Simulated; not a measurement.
# N6Fe3H12Cl6, r2SCAN: a self-consistent calculation at fixed positions

Program: an electronic-structure code (development build), plane waves with its own PAW datasets. The cell is a slab in vacuum. It was generated, and needn't be a real material.

## Input

Lengths are in Å, energies in eV and positions fractional. Keys for the starting density, mixing and convergence are left out.

```yaml
crystal:
  lattice:
    - [6.575125, 0.0, 0.0]
    - [0.847816, 5.587637, 0.0]
    - [0.0, 0.0, 22.299638]
  atoms:
    - { symbol: "N", position: [0.488206, 0.254973, 0.128057] }
    - { symbol: "N", position: [0.770039, 0.265336, 0.27205] }
    - { symbol: "N", position: [0.048622, 0.276775, 0.418289] }
    - { symbol: "N", position: [0.860561, 0.760607, 0.051126] }
    - { symbol: "N", position: [0.137165, 0.769997, 0.198015] }
    - { symbol: "N", position: [0.421146, 0.789765, 0.342414] }
    - { symbol: Fe, position: [0.031432, 0.003444, 0.017756] }
    - { symbol: Fe, position: [0.317605, 0.013742, 0.162799] }
    - { symbol: Fe, position: [0.59256, 0.020371, 0.307037] }
    - { symbol: H, position: [0.433398, 0.39875, 0.108185] }
    - { symbol: H, position: [0.715667, 0.405705, 0.253846] }
    - { symbol: H, position: [0.001386, 0.422138, 0.399245] }
    - { symbol: H, position: [0.640395, 0.238023, 0.128433] }
    - { symbol: H, position: [0.913438, 0.253235, 0.273412] }
    - { symbol: H, position: [0.192312, 0.273331, 0.416336] }
    - { symbol: H, position: [0.904245, 0.618064, 0.073578] }
    - { symbol: H, position: [0.189934, 0.638881, 0.217387] }
    - { symbol: H, position: [0.466667, 0.637571, 0.361824] }
    - { symbol: H, position: [0.715267, 0.780782, 0.051831] }
    - { symbol: H, position: [0.990826, 0.78994, 0.197489] }
    - { symbol: H, position: [0.280582, 0.807741, 0.343291] }
    - { symbol: Cl, position: [0.979421, 0.246203, 0.117441] }
    - { symbol: Cl, position: [0.266255, 0.264836, 0.261887] }
    - { symbol: Cl, position: [0.545819, 0.275982, 0.405607] }
    - { symbol: Cl, position: [0.366862, 0.766135, 0.064615] }
    - { symbol: Cl, position: [0.641882, 0.776255, 0.20844] }
    - { symbol: Cl, position: [0.921573, 0.792544, 0.354489] }
kpoints:
  mp_grid: { grid: [3, 3, 1], shift: [0.0, 0.0, 0.0] }
magnetization:
  spin_polarized: false
scf:
  occupations: { method: fermi_dirac }
  lower_state_search: "off"
hamiltonian:
  pseudopotentials: { kind: paw }
  xc: r2scan
basis:
  ecutwfc: 500
```

## Result

- Free energy: -22451.5151 eV per cell, -831.5376 eV per atom (its zero depends on the PAW datasets)
- Energy extrapolated to zero smearing: -22451.3057 eV per cell
- Valence electrons: 132
- k-points at the start of the run: 5
- Spin: not polarised

Electrons near each atom are the smooth valence density's integral over a sphere (radii in Å: N 1.02, Fe 1.40, H 0.66, Cl 1.28). The spheres may overlap, only waves up to 11 Å⁻¹ are summed, and the values aren't ionic charges.

| Atom | Electrons |
|---|---|
| N 1 | 5.23 |
| N 2 | 5.29 |
| N 3 | 5.08 |
| N 4 | 5.30 |
| N 5 | 5.31 |
| N 6 | 5.26 |
| Fe 7 | 14.95 |
| Fe 8 | 15.21 |
| Fe 9 | 15.23 |
| H 10 | 1.10 |
| H 11 | 1.18 |
| H 12 | 1.14 |
| H 13 | 1.01 |
| H 14 | 1.13 |
| H 15 | 1.12 |
| H 16 | 1.08 |
| H 17 | 1.26 |
| H 18 | 1.05 |
| H 19 | 1.11 |
| H 20 | 1.09 |
| H 21 | 1.18 |
| Cl 22 | 6.15 |
| Cl 23 | 6.13 |
| Cl 24 | 6.08 |
| Cl 25 | 6.15 |
| Cl 26 | 6.15 |
| Cl 27 | 6.08 |

Long-wave Fourier components of the smooth valence density, as its integral over the cell times exp(-iG·r), in electrons:

| h k l | d, Å | Re | Im |
|---|---|---|---|
| 0 0 1 | 22.300 | 23.9 | -90.5 |
| 0 0 2 | 11.150 | -16.0 | -9.43 |
| 0 0 3 | 7.433 | 16.9 | -16.1 |
| 1 0 0 | 6.501 | -3.55 | -7.33 |
| 1 0 1 | 6.241 | 10.8 | 3.58 |
| 1 0 -1 | 6.241 | 18.7 | -26.3 |
| 1 0 2 | 5.616 | 9.11 | -7.59 |
| 1 0 -2 | 5.616 | 43.0 | 3.34 |
| 0 1 0 | 5.588 | 41.6 | -2.99 |
| 0 0 4 | 5.575 | -5.39 | -13.1 |
| 0 1 1 | 5.420 | 13.6 | -16.7 |
| 0 1 -1 | 5.420 | 21.1 | 36.3 |
| 0 1 2 | 4.995 | 0.19 | -4.09 |
| 0 1 -2 | 4.995 | -8.22 | 9.84 |

This state isn't known to be the ground state.
